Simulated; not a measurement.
# F6Mo2P, a composed functional: a self-consistent calculation at fixed positions

Program: an electronic-structure code (development build), plane waves with its own PAW datasets. The cell is a crystal's, with a point defect. It was generated, and needn't be a real material.

## Input

Lengths are in Å, energies in eV and positions fractional. Keys for the starting density, mixing and convergence are left out.

```yaml
crystal:
  lattice:
    - [2.635223, -5.045336, -0.069715]
    - [2.610122, -1.925035, -4.647342]
    - [6.081229, -0.081277, -0.022322]
  atoms:
    - { symbol: F, position: [0.391418, 0.758538, 0.743531] }
    - { symbol: F, position: [0.121798, 0.389451, 0.745761] }
    - { symbol: F, position: [0.721057, 0.128923, 0.75669] }
    - { symbol: F, position: [0.626504, 0.24239, 0.252567] }
    - { symbol: F, position: [0.8732, 0.65347, 0.235798] }
    - { symbol: F, position: [0.23241, 0.874414, 0.266714] }
    - { symbol: Mo, position: [0.009914, 0.972653, 0.007381] }
    - { symbol: Mo, position: [0.50088, 0.514828, 0.489548] }
    - { symbol: P, position: [0.809041, 0.812344, 0.606034] }
kpoints:
  mp_grid: { grid: [4, 4, 4], shift: [0.5, 0.0, 0.0] }
magnetization:
  spin_polarized: false
scf:
  occupations: { method: methfessel_paxton, width: 0.0225 }
  lower_state_search: "off"
hamiltonian:
  pseudopotentials: { kind: paw }
  xc: { exchange: r2scan, correlation: pbesol }
basis:
  ecutwfc: 500
```

## Result

- Free energy: -15571.0248 eV per cell, -1730.1139 eV per atom (its zero depends on the PAW datasets)
- Energy extrapolated to zero smearing: -15571.0249 eV per cell
- Valence electrons: 75
- k-points at the start of the run: 32
- Spin: not polarised

Electrons near each atom are the smooth valence density's integral over a sphere (radii in Å: F 0.96, Mo 1.40, P 1.39). The spheres may overlap, only waves up to 11 Å⁻¹ are summed, and the values aren't ionic charges.

| Atom | Electrons |
|---|---|
| F 1 | 6.74 |
| F 2 | 6.71 |
| F 3 | 6.72 |
| F 4 | 6.72 |
| F 5 | 6.76 |
| F 6 | 6.75 |
| Mo 7 | 12.35 |
| Mo 8 | 12.29 |
| P 9 | 3.91 |

Long-wave Fourier components of the smooth valence density, as its integral over the cell times exp(-iG·r), in electrons:

| h k l | d, Å | Re | Im |
|---|---|---|---|
| 0 0 1 | 5.119 | -2.92 | 0.73 |
| 1 1 1 | 4.713 | 0.78 | -3.13 |
| 1 0 0 | 4.617 | 0.25 | 2.82 |
| 0 1 0 | 4.615 | 2.01 | 6.62 |
| 1 1 0 | 4.173 | 21.6 | 4.20 |
| 1 0 1 | 4.107 | 22.3 | -2.41 |
| 0 1 1 | 4.070 | 21.9 | -1.93 |
| 1 1 2 | 3.029 | 12.6 | 1.95 |
| 0 1 -1 | 3.017 | 10.3 | -0.07 |
| 1 0 -1 | 3.003 | 11.9 | 1.10 |
| 2 1 1 | 2.845 | 0.69 | -1.43 |
| 1 2 1 | 2.832 | 0.91 | 2.18 |
| 1 -1 0 | 2.770 | 0.63 | -1.88 |
| 1 1 -1 | 2.616 | -0.90 | 4.16 |

This state isn't known to be the ground state.
